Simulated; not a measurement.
# O2Cs2Cu, PBE with spin-orbit coupling: a self-consistent calculation at fixed positions

Program: an electronic-structure code (development build), plane waves with its own PAW datasets. The cell is a known structure type with other elements put in, at an estimated volume. It was generated, and needn't be a real material.

## Input

Lengths are in Å, energies in eV and positions fractional. Keys for the starting density, mixing and convergence are left out.

```yaml
crystal:
  lattice:
    - [0.0, 4.02933814, 0.0]
    - [4.02933814, 0.0, 0.0]
    - [2.01466907, 2.01466907, -6.92207167]
  atoms:
    - { symbol: O, position: [0.138, 0.138, 0.724] }
    - { symbol: O, position: [0.862, 0.862, 0.276] }
    - { symbol: Cs, position: [0.338, 0.338, 0.324] }
    - { symbol: Cs, position: [0.662, 0.662, 0.676] }
    - { symbol: Cu, position: [0.0, 0.0, 0.0], spin: 1, spin_axis: [0.26914, 0.26914, -0.92473] }
kpoints:
  mp_grid: { grid: [5, 5, 3], shift: [0.0, 0.0, 0.0] }
magnetization:
  noncollinear: true
  spin_orbit: true
scf:
  occupations: { method: fermi_dirac }
hamiltonian:
  pseudopotentials: { kind: paw_fr }
  xc: pbe
basis:
  ecutwfc: 420
```

## Result

- Free energy: -19109.5365 eV per cell, -3821.9073 eV per atom (its zero depends on the PAW datasets)
- Energy extrapolated to zero smearing: -19109.4717 eV per cell
- Valence electrons: 49
- k-points at the start of the run: 24
- Spin: spinor wavefunctions, with every site's spin moment under 0.01 μB

Electrons near each atom are the smooth valence density's integral over a sphere (radii in Å: O 0.95, Cs 1.40, Cu 1.40). The spheres may overlap, only waves up to 11 Å⁻¹ are summed, and the values aren't ionic charges.

| Atom | Electrons |
|---|---|
| O 1 | 5.52 |
| O 2 | 5.52 |
| Cs 3 | 6.74 |
| Cs 4 | 6.74 |
| Cu 5 | 18.62 |

Long-wave Fourier components of the smooth valence density, as its integral over the cell times exp(-iG·r), in electrons:

| h k l | d, Å | Re | Im |
|---|---|---|---|
| 0 0 1 | 6.922 | 9.56 | 0.00 |
| 0 1 0 | 3.869 | 17.9 | 0.00 |
| 0 1 1 | 3.869 | 17.9 | 0.00 |
| 1 0 0 | 3.869 | 17.9 | 0.00 |
| 1 0 1 | 3.869 | 17.9 | 0.00 |
| 0 0 2 | 3.461 | 1.27 | 0.00 |
| 0 1 2 | 3.035 | 12.9 | 0.00 |
| 0 1 -1 | 3.035 | 12.9 | 0.00 |
| 1 0 2 | 3.035 | 12.9 | 0.00 |
| 1 0 -1 | 3.035 | 12.9 | 0.00 |
| 1 1 1 | 2.849 | 28.2 | 0.00 |
| 1 -1 0 | 2.849 | 28.2 | 0.00 |
| 1 1 0 | 2.635 | 10.3 | 0.00 |
| 1 1 2 | 2.635 | 10.3 | 0.00 |

A later search on this cell and these settings reached a state 2.4 meV per atom lower, so the state above isn't the ground state.
